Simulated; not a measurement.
# S4Tl3Ta, PBE: a self-consistent calculation at fixed positions

Program: an electronic-structure code (development build), plane waves with its own PAW datasets. The cell is strained, with displaced atoms. It was generated, and needn't be a real material.

## Input

Lengths are in Å, energies in eV and positions fractional. Keys for the starting density, mixing and convergence are left out.

```yaml
crystal:
  lattice:
    - [-3.75391, 3.78714, 3.778486]
    - [3.705707, -3.771615, 3.714758]
    - [3.774319, 3.792023, -3.762961]
  atoms:
    - { symbol: S, position: [0.348223, 0.305833, 0.335581] }
    - { symbol: S, position: [0.635143, 0.023012, 0.985301] }
    - { symbol: S, position: [0.002433, 0.013385, 0.621778] }
    - { symbol: S, position: [0.961723, 0.624531, 0.969276] }
    - { symbol: Tl, position: [0.011804, 0.506258, 0.495875] }
    - { symbol: Tl, position: [0.491972, 0.012358, 0.509423] }
    - { symbol: Tl, position: [0.49673, 0.529951, 0.993816] }
    - { symbol: Ta, position: [0.98686, 0.977244, 0.037971] }
kpoints:
  mp_grid: { grid: [4, 4, 4], shift: [0.5, 0.0, 0.0] }
magnetization:
  spin_polarized: false
scf:
  occupations: { method: fermi_dirac }
  lower_state_search: "off"
hamiltonian:
  pseudopotentials: { kind: paw }
  xc: pbe
basis:
  ecutwfc: 420
```

## Result

- Free energy: -47876.1572 eV per cell, -5984.5196 eV per atom (its zero depends on the PAW datasets)
- Energy extrapolated to zero smearing: -47876.1566 eV per cell
- Valence electrons: 76
- k-points at the start of the run: 32
- Spin: not polarised

Electrons near each atom are the smooth valence density's integral over a sphere (radii in Å: S 1.32, Tl 1.40, Ta 1.40). The spheres may overlap, only waves up to 11 Å⁻¹ are summed, and the values aren't ionic charges.

| Atom | Electrons |
|---|---|
| S 1 | 5.49 |
| S 2 | 5.34 |
| S 3 | 5.11 |
| S 4 | 5.56 |
| Tl 5 | 11.17 |
| Tl 6 | 11.20 |
| Tl 7 | 11.19 |
| Ta 8 | 11.55 |

Long-wave Fourier components of the smooth valence density, as the integral over the cell of the density times exp(-iG·r), in electrons:

| h k l | d, Å | Re | Im |
|---|---|---|---|
| 1 0 0 | 5.340 | 3.19 | 0.05 |
| 0 0 1 | 5.338 | 2.95 | -1.06 |
| 1 0 -1 | 5.328 | 2.34 | 5.90 |
| 0 1 -1 | 5.317 | 2.14 | 6.20 |
| 1 -1 0 | 5.309 | 2.85 | -1.25 |
| 0 1 0 | 5.260 | 4.29 | 0.82 |
| 1 -1 1 | 3.789 | 23.4 | -1.30 |
| 1 1 -1 | 3.746 | 23.7 | 1.08 |
| 1 -1 -1 | 3.740 | 24.7 | 4.58 |
| 0 1 -2 | 3.089 | -1.34 | 13.4 |
| 2 -1 0 | 3.087 | -0.61 | -6.58 |
| 1 0 1 | 3.084 | -3.10 | 6.40 |
| 2 0 -1 | 3.079 | -2.50 | -3.14 |
| 1 0 -2 | 3.078 | -1.08 | 9.22 |

This state isn't known to be the ground state.
